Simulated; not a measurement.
# NP, PBE: a self-consistent calculation at fixed positions

Program: an electronic-structure code (development build), plane waves with its own PAW datasets. The system is an isolated atom, molecule or cluster in a periodic box.

## Input

Lengths are in Å, energies in eV and positions fractional. Keys for the starting density, mixing and convergence are left out.

```yaml
crystal:
  lattice:
    - [10.844109, 0.0, 0.0]
    - [0.0, 12.207871, 0.0]
    - [0.0, 0.0, 10.5859]
  atoms:
    - { symbol: "N", position: [0.525963139, 0.424480296, 0.522484646], spin: 1.0 }
    - { symbol: P, position: [0.474036861, 0.575519704, 0.477515354], spin: 1.0 }
kpoints:
  mp_grid: { grid: [1, 1, 1], shift: [0.0, 0.0, 0.0] }
magnetization:
  spin_polarized: true
scf:
  occupations: { method: fermi_dirac }
hamiltonian:
  pseudopotentials: { kind: paw }
  xc: pbe
basis:
  ecutwfc: 420
```

## Result

- Free energy: -1134.5012 eV per cell, -567.2506 eV per atom (its zero depends on the PAW datasets)
- Energy extrapolated to zero smearing: -1134.5012 eV per cell
- Valence electrons: 10
- k-points at the start of the run: 1
- Spin: collinear
- Total spin moment of the cell: about 0.0 μB

Electrons near each atom are the smooth valence density's integral over a sphere (radii in Å: N 1.02, P 1.39). The spheres may overlap, only waves up to 11 Å⁻¹ are summed, and the values aren't ionic charges. The spin moments are the program's own, from other spheres that don't overlap.

| Atom | Electrons | Spin moment, μB |
|---|---|---|
| N 1 | 4.24 | 0.91 |
| P 2 | 3.95 | -0.38 |

Long-wave Fourier components of the smooth valence density, as its integral over the cell times exp(-iG·r), in electrons:

| h k l | d, Å | Re | Im |
|---|---|---|---|
| 0 1 0 | 12.208 | -8.48 | -0.28 |
| 1 0 0 | 10.844 | -9.29 | 0.10 |
| 0 0 1 | 10.586 | -9.29 | 0.09 |
| 1 1 0 | 8.107 | 8.55 | 0.23 |
| 1 -1 0 | 8.107 | 7.22 | -0.45 |
| 0 1 1 | 7.998 | 8.46 | 0.25 |
| 0 1 -1 | 7.998 | 7.31 | 0.44 |
| 1 0 1 | 7.575 | 8.43 | -0.24 |
| 1 0 -1 | 7.575 | 8.83 | -0.02 |
| 1 1 1 | 6.437 | -8.32 | -0.15 |
| 1 1 -1 | 6.437 | -7.59 | -0.39 |
| 1 -1 1 | 6.437 | -6.01 | 0.63 |
| 1 -1 -1 | 6.437 | -7.42 | 0.42 |
| 0 2 0 | 6.104 | 4.84 | 0.76 |

This state isn't known to be the ground state.
